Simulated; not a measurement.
# Pd2H8Rb4, a composed functional: a self-consistent calculation at fixed positions

Program: an electronic-structure code (development build), plane waves with its own PAW datasets. The cell is strained, with displaced atoms. It was generated, and needn't be a real material.

## Input

Lengths are in Å, energies in eV and positions fractional. Keys for the starting density, mixing and convergence are left out.

```yaml
crystal:
  lattice:
    - [5.908912, 0.054544, -0.073633]
    - [0.054544, 6.006005, 0.085801]
    - [-0.107347, 0.125086, 8.725853]
  atoms:
    - { symbol: Pd, position: [0.00131, 0.003411, 0.001613] }
    - { symbol: Pd, position: [0.502235, 0.4981, 0.498784] }
    - { symbol: H, position: [0.208125, 0.199978, 0.007111] }
    - { symbol: H, position: [0.298205, 0.698796, 0.50366] }
    - { symbol: H, position: [0.79738, 0.79075, 0.993879] }
    - { symbol: H, position: [0.693287, 0.299973, 0.502239] }
    - { symbol: H, position: [0.999458, 0.998102, 0.195488] }
    - { symbol: H, position: [0.500044, 0.506128, 0.692982] }
    - { symbol: H, position: [0.504482, 0.502351, 0.304688] }
    - { symbol: H, position: [0.999222, 0.991436, 0.79896] }
    - { symbol: Rb, position: [0.994548, 0.492536, 0.249591] }
    - { symbol: Rb, position: [0.008079, 0.50538, 0.748816] }
    - { symbol: Rb, position: [0.504017, 0.997033, 0.249217] }
    - { symbol: Rb, position: [0.501239, 0.008654, 0.754955] }
kpoints:
  mp_grid: { grid: [3, 3, 2], shift: [0.0, 0.0, 0.5] }
magnetization:
  spin_polarized: false
scf:
  occupations: { method: fermi_dirac }
  lower_state_search: "off"
hamiltonian:
  pseudopotentials: { kind: paw }
  xc:
    exchange: { pbe: { weight: 1.0, kappa: 0.773, mu: 0.1712 } }
    correlation: pbe
basis:
  ecutwfc: 420
```

## Result

- Free energy: -26955.1360 eV per cell, -1925.3669 eV per atom (its zero depends on the PAW datasets)
- Energy extrapolated to zero smearing: -26955.1360 eV per cell
- Valence electrons: 80
- k-points at the start of the run: 9
- Spin: not polarised

Electrons near each atom are the smooth valence density's integral over a sphere (radii in Å: Pd 1.40, H 0.66, Rb 1.40). The spheres may overlap, only waves up to 11 Å⁻¹ are summed, and the values aren't ionic charges.

| Atom | Electrons |
|---|---|
| Pd 1 | 17.45 |
| Pd 2 | 17.59 |
| H 3 | 0.64 |
| H 4 | 0.65 |
| H 5 | 0.62 |
| H 6 | 0.68 |
| H 7 | 0.65 |
| H 8 | 0.65 |
| H 9 | 0.65 |
| H 10 | 0.63 |
| Rb 11 | 7.45 |
| Rb 12 | 7.45 |
| Rb 13 | 7.45 |
| Rb 14 | 7.45 |

Long-wave Fourier components of the smooth valence density, as its integral over the cell times exp(-iG·r), in electrons:

| h k l | d, Å | Re | Im |
|---|---|---|---|
| 0 0 1 | 8.721 | 0.18 | -0.27 |
| 0 1 0 | 6.003 | -0.07 | -0.75 |
| 1 0 0 | 5.907 | -0.11 | 0.21 |
| 0 1 1 | 5.013 | 33.1 | -0.18 |
| 1 0 -1 | 4.949 | 32.1 | -0.30 |
| 0 1 -1 | 4.879 | 33.2 | -0.10 |
| 1 0 1 | 4.835 | 33.0 | -0.35 |
| 0 0 2 | 4.361 | 5.87 | -0.03 |
| 1 1 0 | 4.251 | 9.24 | -0.02 |
| 1 -1 0 | 4.171 | 9.29 | -0.18 |
| 1 1 1 | 3.825 | -4.74 | -0.59 |
| 1 -1 -1 | 3.820 | 2.51 | 0.73 |
| 1 1 -1 | 3.817 | -2.22 | -0.21 |
| 1 -1 1 | 3.709 | 3.38 | 0.21 |

This state isn't known to be the ground state.
